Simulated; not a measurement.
# S2TlCo2, a composed functional: a self-consistent calculation at fixed positions

Program: an electronic-structure code (development build), plane waves with its own PAW datasets. The cell is strained, with displaced atoms. It was generated, and needn't be a real material.

## Input

Lengths are in Å, energies in eV and positions fractional. Keys for the starting density, mixing and convergence are left out.

```yaml
crystal:
  lattice:
    - [-0.067194, 3.713586, -0.018578]
    - [3.67312, -0.067194, -0.063675]
    - [1.913224, 1.855367, -6.651444]
  atoms:
    - { symbol: S, position: [0.312516, 0.364862, 0.295453] }
    - { symbol: S, position: [0.679784, 0.690605, 0.667725] }
    - { symbol: Tl, position: [0.98416, 0.947889, 0.01329] }
    - { symbol: Co, position: [0.722444, 0.233337, 0.49907] }
    - { symbol: Co, position: [0.229339, 0.755822, 0.518418] }
kpoints:
  mp_grid: { grid: [5, 5, 3], shift: [0.5, 0.5, 0.0] }
magnetization:
  spin_polarized: false
scf:
  occupations: { method: gaussian, width: 0.0227 }
  lower_state_search: "off"
hamiltonian:
  pseudopotentials: { kind: paw }
  xc:
    exchange: { pbe: { weight: 1.0, kappa: 0.625, mu: 0.1383 } }
    correlation: pbesol
basis:
  ecutwfc: 420
```

## Result

- Free energy: -23290.1334 eV per cell, -4658.0267 eV per atom (its zero depends on the PAW datasets)
- Energy extrapolated to zero smearing: -23290.1322 eV per cell
- Valence electrons: 59
- k-points at the start of the run: 38
- Spin: not polarised

Electrons near each atom are the smooth valence density's integral over a sphere (radii in Å: S 1.32, Tl 1.40, Co 1.39). The spheres may overlap, only waves up to 11 Å⁻¹ are summed, and the values aren't ionic charges.

| Atom | Electrons |
|---|---|
| S 1 | 5.43 |
| S 2 | 5.95 |
| Tl 3 | 11.17 |
| Co 4 | 17.33 |
| Co 5 | 17.31 |

Long-wave Fourier components of the smooth valence density, as the integral over the cell of the density times exp(-iG·r), in electrons:

| h k l | d, Å | Re | Im |
|---|---|---|---|
| 0 0 1 | 6.607 | -24.4 | 0.35 |
| 1 0 1 | 3.583 | 5.83 | -0.28 |
| 0 1 1 | 3.568 | 0.40 | 2.25 |
| 1 0 0 | 3.563 | 4.79 | 0.64 |
| 0 1 0 | 3.505 | 6.18 | 3.20 |
| 0 0 2 | 3.304 | 29.4 | -5.12 |
| 0 1 2 | 2.868 | 15.8 | 0.95 |
| 1 0 2 | 2.853 | 7.27 | 0.56 |
| 1 0 -1 | 2.823 | 9.95 | 0.51 |
| 0 1 -1 | 2.773 | 9.69 | 1.21 |
| 1 -1 0 | 2.659 | -13.6 | -3.29 |
| 1 1 1 | 2.563 | -13.5 | -1.21 |
| 1 -1 -1 | 2.481 | 25.8 | 2.90 |
| 1 -1 1 | 2.452 | 26.6 | -0.53 |

This state isn't known to be the ground state. Spin polarisation was switched off, and a magnetic state may lie much lower.
